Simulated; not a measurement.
# CoRu, PBE: a self-consistent calculation at fixed positions

Program: an electronic-structure code (development build), plane waves with its own PAW datasets. The system is an isolated atom, molecule or cluster in a periodic box.

## Input

Lengths are in Å, energies in eV and positions fractional. Keys for the starting density, mixing and convergence are left out.

```yaml
crystal:
  lattice:
    - [10.368354, 0.0, 0.0]
    - [0.0, 9.194201, 0.0]
    - [0.0, 0.0, 11.329292]
  atoms:
    - { symbol: Co, position: [0.373505995, 0.401312043, 0.666649967], spin: 3.0 }
    - { symbol: Ru, position: [0.626494005, 0.598687957, 0.333350033], spin: 4.0 }
kpoints:
  mp_grid: { grid: [1, 1, 1], shift: [0.0, 0.0, 0.0] }
magnetization:
  spin_polarized: true
scf:
  occupations: { method: fermi_dirac }
hamiltonian:
  pseudopotentials: { kind: paw }
  xc: pbe
basis:
  ecutwfc: 420
```

## Result

- Free energy: -10993.2167 eV per cell, -5496.6083 eV per atom (its zero depends on the PAW datasets)
- Energy extrapolated to zero smearing: -10993.1118 eV per cell
- Valence electrons: 33
- k-points at the start of the run: 1
- Spin: collinear
- Total spin moment of the cell: about 1.0 μB

Electrons near each atom are the smooth valence density's integral over a sphere (radii in Å: Co 1.39, Ru 1.40). The spheres may overlap, only waves up to 11 Å⁻¹ are summed, and the values aren't ionic charges. The spin moments are the program's own, from other spheres that don't overlap.

| Atom | Electrons | Spin moment, μB |
|---|---|---|
| Co 1 | 15.72 | -2.85 |
| Ru 2 | 14.44 | 3.75 |

Long-wave Fourier components of the smooth valence density, as its integral over the cell times exp(-iG·r), in electrons:

| h k l | d, Å | Re | Im |
|---|---|---|---|
| 0 0 1 | 11.329 | -15.9 | 1.08 |
| 1 0 0 | 10.368 | -22.2 | -0.91 |
| 0 1 0 | 9.194 | -25.5 | -0.78 |
| 1 0 1 | 7.649 | 29.6 | -0.36 |
| 1 0 -1 | 7.649 | -8.16 | 1.41 |
| 0 1 1 | 7.139 | 27.6 | -0.62 |
| 0 1 -1 | 7.139 | -2.89 | 1.51 |
| 1 1 0 | 6.879 | 4.69 | 1.53 |
| 1 -1 0 | 6.879 | 29.6 | 0.27 |
| 1 1 1 | 5.880 | -27.2 | -0.61 |
| 1 1 -1 | 5.880 | 22.7 | -1.09 |
| 1 -1 1 | 5.880 | -18.8 | 1.30 |
| 1 -1 -1 | 5.880 | -9.99 | -1.60 |
| 0 0 2 | 5.665 | -14.4 | -1.51 |

This state isn't known to be the ground state.
